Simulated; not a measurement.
# CaTe, PBE: a self-consistent calculation at fixed positions

Program: an electronic-structure code (development build), plane waves with its own PAW datasets. The cell is a known structure type with other elements put in, at an estimated volume. It was generated, and needn't be a real material.

## Input

Lengths are in Å, energies in eV and positions fractional. Keys for the starting density, mixing and convergence are left out.

```yaml
crystal:
  lattice:
    - [0.0, 3.171273, 3.171273]
    - [3.171273, 0.0, 3.171273]
    - [3.171273, 3.171273, 0.0]
  atoms:
    - { symbol: Ca, position: [0.0, 0.0, 0.0] }
    - { symbol: Te, position: [0.5, 0.5, 0.5] }
kpoints:
  mp_grid: { grid: [5, 5, 5], shift: [0.0, 0.0, 0.0] }
magnetization:
  spin_polarized: false
scf:
  occupations: { method: fermi_dirac }
  lower_state_search: "off"
hamiltonian:
  pseudopotentials: { kind: paw }
  xc: pbe
basis:
  ecutwfc: 420
```

## Result

- Free energy: -8800.1199 eV per cell, -4400.0600 eV per atom (its zero depends on the PAW datasets)
- Energy extrapolated to zero smearing: -8800.1199 eV per cell
- Valence electrons: 26
- k-points at the start of the run: 10
- Spin: not polarised

Electrons near each atom are the smooth valence density's integral over a sphere (radii in Å: Ca 1.40, Te 1.40). The spheres may overlap, only waves up to 11 Å⁻¹ are summed, and the values aren't ionic charges.

| Atom | Electrons |
|---|---|
| Ca 1 | 8.39 |
| Te 2 | 14.24 |

Long-wave Fourier components of the smooth valence density, as its integral over the cell times exp(-iG·r), in electrons:

| h k l | d, Å | Re | Im |
|---|---|---|---|
| 0 0 1 | 3.662 | -4.58 | 0.00 |
| 0 1 0 | 3.662 | -4.58 | 0.00 |
| 1 0 0 | 3.662 | -4.58 | 0.00 |
| 1 1 1 | 3.662 | -4.58 | 0.00 |
| 0 1 1 | 3.171 | 15.7 | 0.00 |
| 1 0 1 | 3.171 | 15.7 | 0.00 |
| 1 1 0 | 3.171 | 15.7 | 0.00 |
| 0 1 -1 | 2.242 | 11.1 | 0.00 |
| 1 0 -1 | 2.242 | 11.1 | 0.00 |
| 1 1 2 | 2.242 | 11.1 | 0.00 |
| 1 2 1 | 2.242 | 11.1 | 0.00 |
| 1 -1 0 | 2.242 | 11.1 | 0.00 |
| 2 1 1 | 2.242 | 11.1 | 0.00 |
| 0 1 2 | 1.912 | -2.19 | 0.00 |

This state isn't known to be the ground state.
